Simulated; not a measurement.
# Ti4Mn2O6, PBE +U: a self-consistent calculation at fixed positions

Program: an electronic-structure code (development build), plane waves with its own PAW datasets. The cell is a known structure type with other elements put in, at an estimated volume. It was generated, and needn't be a real material.

## Input

Lengths are in Å, energies in eV and positions fractional. Keys for the starting density, mixing and convergence are left out.

```yaml
crystal:
  lattice:
    - [2.51435901, 4.34600809, 0.0]
    - [2.51435901, -4.34600809, 0.0]
    - [1.70802183, 0.0, -4.82694534]
  atoms:
    - { symbol: Ti, position: [0.33873, 0.66127, 0.5] }
    - { symbol: Ti, position: [0.66127, 0.33873, 0.5] }
    - { symbol: Ti, position: [0.0, 0.0, 0.5] }
    - { symbol: Ti, position: [0.5, 0.5, 0.0] }
    - { symbol: Mn, position: [0.16707, 0.83293, 0.0] }
    - { symbol: Mn, position: [0.83293, 0.16707, 0.0] }
    - { symbol: O, position: [0.42431, 0.06806, 0.22461] }
    - { symbol: O, position: [0.93194, 0.57569, 0.77539] }
    - { symbol: O, position: [0.57569, 0.93194, 0.77539] }
    - { symbol: O, position: [0.06806, 0.42431, 0.22461] }
    - { symbol: O, position: [0.22026, 0.22026, 0.77229] }
    - { symbol: O, position: [0.77974, 0.77974, 0.22771] }
kpoints:
  mp_grid: { grid: [4, 4, 4], shift: [0.5, 0.5, 0.0] }
magnetization:
  spin_polarized: true
scf:
  occupations: { method: fermi_dirac, width: 0.013 }
hamiltonian:
  pseudopotentials: { kind: paw }
  xc: pbe
  hubbard:
    projectors: all-electron-ortho-atomic
    sites:
      - { species: Mn, l: d, u: 5.39, j: 0.91 }
      - { species: Ti, l: d, u: 2.02, j: 0.43 }
basis:
  ecutwfc: 420
```

## Result

- Free energy: -21197.0377 eV per cell, -1766.4198 eV per atom (its zero depends on the PAW datasets)
- Energy extrapolated to zero smearing: -21197.0368 eV per cell
- Valence electrons: 114
- k-points at the start of the run: 32 (the crystal's symmetry wasn't imposed)
- Spin: collinear
- Total spin moment of the cell: about 8.0 μB

Electrons near each atom are the smooth valence density's integral over a sphere (radii in Å: Ti 1.40, Mn 1.40, O 0.95). The spheres may overlap, only waves up to 11 Å⁻¹ are summed, and the values aren't ionic charges. The spin moments are the program's own, from other spheres that don't overlap.

| Atom | Electrons | Spin moment, μB |
|---|---|---|
| Ti 1 | 11.57 | -0.84 |
| Ti 2 | 11.58 | 0.69 |
| Ti 3 | 11.57 | 0.16 |
| Ti 4 | 11.69 | -0.89 |
| Mn 5 | 15.73 | 3.82 |
| Mn 6 | 15.74 | 3.83 |
| O 7 | 5.90 | 0.07 |
| O 8 | 5.90 | 0.07 |
| O 9 | 5.90 | 0.07 |
| O 10 | 5.90 | 0.07 |
| O 11 | 5.91 | 0.06 |
| O 12 | 5.91 | 0.06 |

Long-wave Fourier components of the smooth valence density, as its integral over the cell times exp(-iG·r), in electrons:

| h k l | d, Å | Re | Im |
|---|---|---|---|
| 0 0 1 | 4.827 | 11.1 | 0.00 |
| 1 -1 0 | 4.346 | -4.57 | -0.04 |
| 0 1 0 | 4.162 | 4.61 | -0.02 |
| 1 0 0 | 4.162 | 4.61 | 0.02 |
| 0 1 1 | 3.740 | 4.91 | -0.02 |
| 1 0 1 | 3.740 | 4.91 | 0.02 |
| 1 -1 1 | 3.230 | -4.64 | 0.03 |
| 1 -1 -1 | 3.230 | -4.64 | 0.03 |
| 0 1 -1 | 2.776 | 2.76 | 0.02 |
| 1 0 -1 | 2.776 | 2.76 | -0.02 |
| 1 1 1 | 2.480 | 4.55 | 0.00 |
| 1 -2 0 | 2.472 | -4.93 | 0.02 |
| 2 -1 0 | 2.472 | -4.93 | 0.02 |
| 0 1 2 | 2.418 | 1.01 | 0.04 |

This state isn't known to be the ground state.
